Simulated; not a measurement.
# Tm2Pt4, a composed functional: a self-consistent calculation at fixed positions

Program: an electronic-structure code (development build), plane waves with its own PAW datasets. The cell matches entry 2310232 of the Crystallography Open Database, at 1.031 times its volume per atom.

## Input

Lengths are in Å, energies in eV and positions fractional. Keys for the starting density, mixing and convergence are left out.

```yaml
crystal:
  lattice:
    - [0.0, 3.81704089, 3.81704089]
    - [3.81704089, 0.0, 3.81704089]
    - [3.81704089, 3.81704089, 0.0]
  atoms:
    - { symbol: Tm, position: [0.0, 0.0, 0.0] }
    - { symbol: Tm, position: [0.25, 0.25, 0.25] }
    - { symbol: Pt, position: [0.625, 0.625, 0.625] }
    - { symbol: Pt, position: [0.125, 0.625, 0.625] }
    - { symbol: Pt, position: [0.625, 0.625, 0.125] }
    - { symbol: Pt, position: [0.625, 0.125, 0.625] }
kpoints:
  mp_grid: { grid: [4, 4, 4], shift: [0.0, 0.0, 0.0] }
magnetization:
  spin_polarized: false
scf:
  occupations: { method: fermi_dirac, width: 0.0411 }
  lower_state_search: "off"
hamiltonian:
  pseudopotentials: { kind: paw }
  xc: { exchange: { b88: 0.86, pbe: 0.14 }, correlation: pbe }
basis:
  ecutwfc: 420
```

## Result

- Free energy: -76116.6431 eV per cell, -12686.1072 eV per atom (its zero depends on the PAW datasets)
- Energy extrapolated to zero smearing: -76116.5090 eV per cell
- Valence electrons: 118
- k-points at the start of the run: 8
- Spin: not polarised

Electrons near each atom are the smooth valence density's integral over a sphere (radii in Å: Tm 1.40, Pt 1.40). The spheres may overlap, only waves up to 11 Å⁻¹ are summed, and the values aren't ionic charges.

| Atom | Electrons |
|---|---|
| Tm 1 | 20.89 |
| Tm 2 | 20.89 |
| Pt 3 | 17.17 |
| Pt 4 | 17.17 |
| Pt 5 | 17.17 |
| Pt 6 | 17.17 |

Long-wave Fourier components of the smooth valence density, as its integral over the cell times exp(-iG·r), in electrons:

| h k l | d, Å | Re | Im |
|---|---|---|---|
| 0 1 0 | 4.407 | -1.16 | 1.16 |
| 1 0 0 | 4.407 | -1.16 | 1.16 |
| 0 0 1 | 4.407 | -1.16 | 1.16 |
| 1 1 1 | 4.407 | -1.16 | -1.16 |
| 0 1 -1 | 2.699 | 29.5 | 0.00 |
| 1 0 -1 | 2.699 | 29.5 | 0.00 |
| 1 2 1 | 2.699 | 29.5 | 0.00 |
| 1 -1 0 | 2.699 | 29.5 | 0.00 |
| 2 1 1 | 2.699 | 29.5 | 0.00 |
| 1 1 2 | 2.699 | 29.5 | 0.00 |
| 1 2 0 | 2.302 | 24.5 | 24.5 |
| 1 -1 1 | 2.302 | 24.5 | -24.5 |
| 1 -1 -1 | 2.302 | 24.5 | 24.5 |
| 2 1 0 | 2.302 | 24.5 | 24.5 |

This state isn't known to be the ground state.
